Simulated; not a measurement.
# Zr2Se6In2, PBE: a self-consistent calculation at fixed positions

Program: an electronic-structure code (development build), plane waves with its own PAW datasets. The cell is a known structure type with other elements put in, then strained and with its atoms displaced. It was generated, and needn't be a real material.

## Input

Lengths are in Å, energies in eV and positions fractional. Keys for the starting density, mixing and convergence are left out.

```yaml
crystal:
  lattice:
    - [6.77186, 0.007586, -0.011073]
    - [-3.37936, 5.862873, 0.002597]
    - [-0.016019, -3.914675, 7.089905]
  atoms:
    - { symbol: Zr, position: [0.172916, 0.322076, 0.505039] }
    - { symbol: Zr, position: [0.839638, 0.694807, 0.504017] }
    - { symbol: Se, position: [0.427147, 0.173913, 0.251613] }
    - { symbol: Se, position: [0.084085, 0.488813, 0.24486] }
    - { symbol: Se, position: [0.756495, 0.851772, 0.259283] }
    - { symbol: Se, position: [0.570162, 0.823391, 0.743777] }
    - { symbol: Se, position: [0.915756, 0.518344, 0.775585] }
    - { symbol: Se, position: [0.248699, 0.174232, 0.759736] }
    - { symbol: In, position: [0.444318, 0.905142, 0.347018] }
    - { symbol: In, position: [0.559697, 0.137306, 0.659085] }
kpoints:
  mp_grid: { grid: [3, 4, 3], shift: [0.5, 0.0, 0.5] }
magnetization:
  spin_polarized: false
scf:
  occupations: { method: gaussian, width: 0.0914 }
  lower_state_search: "off"
hamiltonian:
  pseudopotentials: { kind: paw }
  xc: pbe
basis:
  ecutwfc: 420
```

## Result

- Free energy: -52381.1395 eV per cell, -5238.1139 eV per atom (its zero depends on the PAW datasets)
- Energy extrapolated to zero smearing: -52381.1369 eV per cell
- Valence electrons: 146
- k-points at the start of the run: 19
- Spin: not polarised

Electrons near each atom are the smooth valence density's integral over a sphere (radii in Å: Zr 1.40, Se 1.40, In 1.40). The spheres may overlap, only waves up to 11 Å⁻¹ are summed, and the values aren't ionic charges.

| Atom | Electrons |
|---|---|
| Zr 1 | 9.71 |
| Zr 2 | 9.69 |
| Se 3 | 15.14 |
| Se 4 | 15.04 |
| Se 5 | 15.13 |
| Se 6 | 15.03 |
| Se 7 | 15.12 |
| Se 8 | 15.14 |
| In 9 | 12.23 |
| In 10 | 12.23 |

Long-wave Fourier components of the smooth valence density, as its integral over the cell times exp(-iG·r), in electrons:

| h k l | d, Å | Re | Im |
|---|---|---|---|
| 0 0 1 | 7.088 | -31.0 | 0.64 |
| 0 1 -1 | 5.657 | -12.7 | 2.57 |
| 1 0 0 | 5.654 | -11.1 | -0.32 |
| 1 -1 0 | 5.652 | -7.99 | -1.18 |
| 1 0 -1 | 5.147 | 9.29 | 0.01 |
| 0 1 0 | 5.134 | 8.04 | -2.14 |
| 1 -1 1 | 5.127 | 6.50 | 0.97 |
| 1 -1 -1 | 3.942 | -8.86 | -3.24 |
| 0 1 -2 | 3.941 | -0.40 | 1.81 |
| 1 0 1 | 3.934 | 1.10 | -1.09 |
| 0 0 2 | 3.544 | -63.8 | 4.65 |
| 1 0 -2 | 3.450 | 9.60 | -2.67 |
| 0 1 1 | 3.442 | 1.43 | -3.73 |
| 1 -1 2 | 3.438 | 11.1 | -1.40 |

This state isn't known to be the ground state.
